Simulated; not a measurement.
# Rh3B2, PBE: a self-consistent calculation at fixed positions

Program: an electronic-structure code (development build), plane waves with its own PAW datasets. The cell is a crystal's, with a point defect. It was generated, and needn't be a real material.

## Input

Lengths are in Å, energies in eV and positions fractional. Keys for the starting density, mixing and convergence are left out.

```yaml
crystal:
  lattice:
    - [2.736372, 4.818387, -0.025837]
    - [-2.77064, 4.838172, -0.037852]
    - [0.00683, -0.020905, 3.107687]
  atoms:
    - { symbol: Rh, position: [0.508934, 0.50172, 0.513558] }
    - { symbol: Rh, position: [0.478126, 0.007644, 0.468148] }
    - { symbol: Rh, position: [0.998099, 0.532525, 0.405773] }
    - { symbol: B, position: [0.369632, 0.334433, 0.982681] }
    - { symbol: B, position: [0.6803, 0.65653, 0.956783] }
kpoints:
  mp_grid: { grid: [4, 4, 6], shift: [0.0, 0.5, 0.5] }
magnetization:
  spin_polarized: false
scf:
  occupations: { method: fermi_dirac }
  lower_state_search: "off"
hamiltonian:
  pseudopotentials: { kind: paw }
  xc: pbe
basis:
  ecutwfc: 420
```

## Result

- Free energy: -19519.4697 eV per cell, -3903.8939 eV per atom (its zero depends on the PAW datasets)
- Energy extrapolated to zero smearing: -19519.3944 eV per cell
- Valence electrons: 57
- k-points at the start of the run: 48
- Spin: not polarised

Electrons near each atom are the smooth valence density's integral over a sphere (radii in Å: Rh 1.40, B 1.15). The spheres may overlap, only waves up to 11 Å⁻¹ are summed, and the values aren't ionic charges.

| Atom | Electrons |
|---|---|
| Rh 1 | 16.43 |
| Rh 2 | 16.27 |
| Rh 3 | 16.31 |
| B 4 | 2.88 |
| B 5 | 2.93 |

Long-wave Fourier components of the smooth valence density, as its integral over the cell times exp(-iG·r), in electrons:

| h k l | d, Å | Re | Im |
|---|---|---|---|
| 1 1 0 | 4.828 | -15.4 | 0.71 |
| 0 1 0 | 4.798 | -15.9 | 2.24 |
| 1 0 0 | 4.769 | -16.1 | -0.56 |
| 0 0 1 | 3.107 | -28.0 | -6.83 |
| 1 2 0 | 2.787 | -8.47 | -3.65 |
| 2 1 0 | 2.770 | -7.84 | 4.49 |
| 1 -1 0 | 2.753 | -7.31 | -4.77 |
| 1 1 -1 | 2.629 | 5.69 | -7.65 |
| 0 1 -1 | 2.621 | 5.93 | -3.56 |
| 1 0 -1 | 2.607 | 9.97 | 5.18 |
| 1 0 1 | 2.600 | 9.15 | -3.62 |
| 1 1 1 | 2.597 | 7.66 | 7.71 |
| 0 1 1 | 2.596 | 7.51 | 0.97 |
| 2 2 0 | 2.414 | 23.9 | -2.54 |

This state isn't known to be the ground state.
